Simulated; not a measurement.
# Se4TiZr, LDA: a self-consistent calculation at fixed positions

Program: an electronic-structure code (development build), plane waves with its own PAW datasets. The cell is strained, with displaced atoms. It was generated, and needn't be a real material.

## Input

Lengths are in Å, energies in eV and positions fractional. Keys for the starting density, mixing and convergence are left out.

```yaml
crystal:
  lattice:
    - [6.082341, 0.012072, 0.022717]
    - [0.007261, 3.793531, 0.002375]
    - [0.023089, 0.004014, 6.335848]
  atoms:
    - { symbol: Se, position: [0.237199, 0.97351, 0.318486] }
    - { symbol: Se, position: [0.743943, 0.012425, 0.652328] }
    - { symbol: Ti, position: [0.995451, 0.003537, 0.998966] }
    - { symbol: Se, position: [0.231612, 0.533216, 0.881122] }
    - { symbol: Se, position: [0.752074, 0.464979, 0.19347] }
    - { symbol: Zr, position: [0.988996, 0.499491, 0.470916] }
kpoints:
  mp_grid: { grid: [3, 5, 3], shift: [0.0, 0.5, 0.5] }
magnetization:
  spin_polarized: false
scf:
  occupations: { method: fermi_dirac }
  lower_state_search: "off"
hamiltonian:
  pseudopotentials: { kind: paw }
  xc: lda
basis:
  ecutwfc: 420
```

## Result

- Free energy: -28067.0036 eV per cell, -4677.8339 eV per atom (its zero depends on the PAW datasets)
- Energy extrapolated to zero smearing: -28066.9899 eV per cell
- Valence electrons: 88
- k-points at the start of the run: 23
- Spin: not polarised

Electrons near each atom are the smooth valence density's integral over a sphere (radii in Å: Se 1.40, Ti 1.40, Zr 1.40). The spheres may overlap, only waves up to 11 Å⁻¹ are summed, and the values aren't ionic charges.

| Atom | Electrons |
|---|---|
| Se 1 | 15.17 |
| Se 2 | 15.06 |
| Ti 3 | 10.90 |
| Se 4 | 15.05 |
| Se 5 | 15.24 |
| Zr 6 | 10.29 |

Long-wave Fourier components of the smooth valence density, as its integral over the cell times exp(-iG·r), in electrons:

| h k l | d, Å | Re | Im |
|---|---|---|---|
| 0 0 1 | 6.336 | 1.94 | -6.78 |
| 1 0 0 | 6.082 | 22.4 | 1.12 |
| 1 0 1 | 4.404 | 0.65 | -9.47 |
| 1 0 -1 | 4.372 | 3.44 | -5.46 |
| 0 1 0 | 3.793 | 1.43 | 0.74 |
| 0 1 1 | 3.256 | -11.0 | 3.63 |
| 0 1 -1 | 3.253 | -7.93 | -2.76 |
| 1 1 0 | 3.224 | 7.95 | 0.05 |
| 1 -1 0 | 3.213 | -7.30 | -0.46 |
| 0 0 2 | 3.168 | -5.51 | 4.22 |
| 2 0 0 | 3.041 | -30.2 | -3.58 |
| 1 1 1 | 2.879 | -22.5 | 0.49 |
| 1 -1 1 | 2.869 | -24.6 | 3.74 |
| 1 1 -1 | 2.868 | 47.4 | 5.08 |

This state isn't known to be the ground state.
